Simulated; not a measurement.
# Bi2O4HoBr, PBE +U: a self-consistent calculation at fixed positions

Program: an electronic-structure code (development build), plane waves with its own PAW datasets. The cell is strained, with displaced atoms. It was generated, and needn't be a real material.

## Input

Lengths are in Å, energies in eV and positions fractional. Keys for the starting density, mixing and convergence are left out.

```yaml
crystal:
  lattice:
    - [4.007005, 0.003953, -0.017653]
    - [0.003953, 3.853911, 0.129469]
    - [-0.04175, 0.306205, 9.323612]
  atoms:
    - { symbol: Bi, position: [0.503921, 0.53289, 0.733832] }
    - { symbol: Bi, position: [0.548871, 0.513691, 0.283059] }
    - { symbol: O, position: [0.582614, 0.001546, 0.850854] }
    - { symbol: O, position: [0.002997, 0.549874, 0.826079] }
    - { symbol: O, position: [0.444582, 0.960393, 0.162149] }
    - { symbol: O, position: [0.958247, 0.49561, 0.143171] }
    - { symbol: Ho, position: [0.976966, 0.013824, 0.984287] }
    - { symbol: Br, position: [0.949553, 0.986344, 0.500382] }
kpoints:
  mp_grid: { grid: [5, 5, 2], shift: [0.0, 0.5, 0.0] }
magnetization:
  spin_polarized: false
scf:
  occupations: { method: fermi_dirac }
hamiltonian:
  pseudopotentials: { kind: paw }
  xc: pbe
  hubbard:
    projectors: all-electron-ortho-atomic
    sites: [{ species: Ho, l: f, u: 4.1, j: 0.71 }]
basis:
  ecutwfc: 420
```

## Result

- Free energy: -41164.2714 eV per cell, -5145.5339 eV per atom (its zero depends on the PAW datasets)
- Energy extrapolated to zero smearing: -41164.2563 eV per cell
- Valence electrons: 82
- k-points at the start of the run: 26
- Spin: not polarised

Electrons near each atom are the smooth valence density's integral over a sphere (radii in Å: Bi 1.40, O 0.95, Ho 1.40, Br 1.40). The spheres may overlap, only waves up to 11 Å⁻¹ are summed, and the values aren't ionic charges.

| Atom | Electrons |
|---|---|
| Bi 1 | 12.78 |
| Bi 2 | 12.81 |
| O 3 | 5.76 |
| O 4 | 5.71 |
| O 5 | 5.65 |
| O 6 | 5.64 |
| Ho 7 | 19.01 |
| Br 8 | 6.08 |

Eigenvalues of the Hubbard occupation matrices (for one spin):

- Ho 7 4f: 0.05 0.10 1.00 1.00 1.00 1.00 1.00

Long-wave Fourier components of the smooth valence density, as its integral over the cell times exp(-iG·r), in electrons:

| h k l | d, Å | Re | Im |
|---|---|---|---|
| 0 0 1 | 9.308 | 21.9 | 2.46 |
| 0 0 2 | 4.654 | -7.69 | 4.89 |
| 1 0 0 | 4.007 | 1.20 | 8.95 |
| 0 1 0 | 3.848 | 0.61 | 4.44 |
| 1 0 -1 | 3.692 | 14.6 | -0.43 |
| 1 0 1 | 3.668 | 14.4 | 3.85 |
| 0 1 1 | 3.642 | 12.9 | 0.34 |
| 0 1 -1 | 3.475 | 15.5 | -1.74 |
| 0 0 3 | 3.103 | -0.36 | 1.34 |
| 0 1 2 | 3.067 | 31.7 | -2.02 |
| 1 0 -2 | 3.050 | 33.9 | -0.33 |
| 1 0 2 | 3.023 | 26.4 | 0.97 |
| 0 1 -2 | 2.873 | 29.5 | -6.44 |
| 1 1 0 | 2.779 | 13.3 | -2.72 |

This state isn't known to be the ground state.
